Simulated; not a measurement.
# Sb2Mn2Eu, PBE +U: a self-consistent calculation at fixed positions

Program: an electronic-structure code (development build), plane waves with its own PAW datasets. The cell matches entry 1525185 of the Crystallography Open Database, at 0.999 times its volume per atom.

## Input

Lengths are in Å, energies in eV and positions fractional. Keys for the starting density, mixing and convergence are left out.

```yaml
crystal:
  lattice:
    - [4.568425, 0.0, 0.0]
    - [-2.284212, 3.956376, 0.0]
    - [0.0, 0.0, 7.657359]
  symmetry: { detect: false, time_reversal: true }
  atoms:
    - { symbol: Sb, position: [0.3333, 0.6667, 0.26] }
    - { symbol: Sb, position: [0.6667, 0.3333, 0.74] }
    - { symbol: Mn, position: [0.3333, 0.6667, 0.62], spin: 4.5 }
    - { symbol: Mn, position: [0.6667, 0.3333, 0.38], spin: 4.5 }
    - { symbol: Eu, position: [0.0, 0.0, 0.0], spin: 7.0 }
kpoints:
  mp_grid: { grid: [5, 5, 3], shift: [0.0, 0.0, 0.0] }
magnetization:
  spin_polarized: true
  magnetic_field: 2.1
scf:
  occupations: { method: fermi_dirac }
  lower_state_search: standard
hamiltonian:
  pseudopotentials: { kind: paw }
  xc: pbe
  hubbard:
    projectors: all-electron-ortho-atomic
    sites:
      - { species: Eu, l: f, u_eff: 4.66 }
      - { species: Mn, l: d, u_eff: 2.78 }
basis:
  ecutwfc: 420
```

## Result

- Free energy: -29532.8802 eV per cell, -5906.5760 eV per atom (its zero depends on the PAW datasets)
- Energy extrapolated to zero smearing: -29532.8744 eV per cell
- Valence electrons: 77
- k-points at the start of the run: 38
- Spin: collinear
- Total spin moment of the cell: about 7.0 μB

Electrons near each atom are the smooth valence density's integral over a sphere (radii in Å: Sb 1.40, Mn 1.40, Eu 1.40). The spheres may overlap, only waves up to 11 Å⁻¹ are summed, and the values aren't ionic charges. The spin moments are the program's own, from other spheres that don't overlap.

| Atom | Electrons | Spin moment, μB |
|---|---|---|
| Sb 1 | 13.31 | -0.01 |
| Sb 2 | 13.31 | -0.03 |
| Mn 3 | 13.93 | 4.34 |
| Mn 4 | 13.92 | -4.37 |
| Eu 5 | 14.83 | 6.94 |

Long-wave Fourier components of the smooth valence density, as its integral over the cell times exp(-iG·r), in electrons:

| h k l | d, Å | Re | Im |
|---|---|---|---|
| 0 0 1 | 7.657 | -6.85 | -0.01 |
| 0 1 0 | 3.956 | -10.8 | 0.00 |
| 1 0 0 | 3.956 | -10.8 | 0.00 |
| 1 -1 0 | 3.956 | -10.8 | 0.00 |
| 0 0 2 | 3.829 | -8.00 | 0.00 |
| 0 1 1 | 3.515 | 24.0 | 0.00 |
| 0 1 -1 | 3.515 | 15.7 | 0.00 |
| 1 0 1 | 3.515 | 15.7 | 0.00 |
| 1 0 -1 | 3.515 | 24.0 | 0.00 |
| 1 -1 1 | 3.515 | 24.0 | -0.01 |
| 1 -1 -1 | 3.515 | 15.7 | 0.00 |
| 0 1 2 | 2.751 | 31.7 | 0.00 |
| 0 1 -2 | 2.751 | 1.57 | 0.00 |
| 1 0 2 | 2.751 | 1.57 | 0.00 |

This state isn't known to be the ground state.
